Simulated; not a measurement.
# Zr2Se2Si2, LDA with spin-orbit coupling: a self-consistent calculation at fixed positions

Program: an electronic-structure code (development build), plane waves with its own PAW datasets. The cell is a known structure type with other elements put in, then strained and with its atoms displaced. It was generated, and needn't be a real material.

## Input

Lengths are in Å, energies in eV and positions fractional. Keys for the starting density, mixing and convergence are left out.

```yaml
crystal:
  lattice:
    - [3.662398, -0.034856, 0.070426]
    - [-0.034856, 3.573396, -0.019154]
    - [0.155748, -0.042359, 7.98577]
  atoms:
    - { symbol: Zr, position: [0.033095, 0.509827, 0.257612] }
    - { symbol: Zr, position: [0.54874, 0.986349, 0.740174] }
    - { symbol: Se, position: [0.95922, 0.443217, 0.635044] }
    - { symbol: Se, position: [0.519643, 0.969094, 0.370012] }
    - { symbol: Si, position: [0.971689, 0.046202, 0.010295] }
    - { symbol: Si, position: [0.511356, 0.486365, 0.999589] }
kpoints:
  mp_grid: { grid: [5, 5, 3], shift: [0.5, 0.5, 0.5] }
magnetization:
  noncollinear: true
  spin_orbit: true
scf:
  occupations: { method: fermi_dirac }
hamiltonian:
  pseudopotentials: { kind: paw_fr }
  xc: lda
basis:
  ecutwfc: 420
```

## Result

- Free energy: -20146.5236 eV per cell, -3357.7539 eV per atom (its zero depends on the PAW datasets)
- Energy extrapolated to zero smearing: -20146.5051 eV per cell
- Valence electrons: 64
- k-points at the start of the run: 38
- Spin: spinor wavefunctions, with every site's spin moment under 0.01 μB

Electrons near each atom are the smooth valence density's integral over a sphere (radii in Å: Zr 1.40, Se 1.40, Si 1.40). The spheres may overlap, only waves up to 11 Å⁻¹ are summed, and the values aren't ionic charges.

| Atom | Electrons |
|---|---|
| Zr 1 | 10.30 |
| Zr 2 | 10.36 |
| Se 3 | 15.38 |
| Se 4 | 15.27 |
| Si 5 | 3.68 |
| Si 6 | 3.68 |

Long-wave Fourier components of the smooth valence density, as the integral over the cell of the density times exp(-iG·r), in electrons:

| h k l | d, Å | Re | Im |
|---|---|---|---|
| 0 0 1 | 7.981 | -14.6 | 0.11 |
| 0 0 2 | 3.990 | -14.0 | -0.39 |
| 1 0 0 | 3.660 | -0.14 | 5.76 |
| 0 1 0 | 3.573 | 0.46 | -1.48 |
| 1 0 1 | 3.376 | -4.12 | 1.18 |
| 1 0 -1 | 3.279 | 5.05 | -6.58 |
| 0 1 -1 | 3.273 | -5.24 | 3.93 |
| 0 1 1 | 3.249 | 3.71 | -2.86 |
| 1 0 2 | 2.751 | 0.84 | -19.9 |
| 0 1 -2 | 2.675 | 6.06 | -18.9 |
| 0 0 3 | 2.660 | 18.9 | -0.88 |
| 0 1 2 | 2.648 | -4.93 | 17.3 |
| 1 0 -2 | 2.647 | -2.35 | 17.9 |
| 1 -1 0 | 2.581 | -27.2 | 6.84 |

This state isn't known to be the ground state.
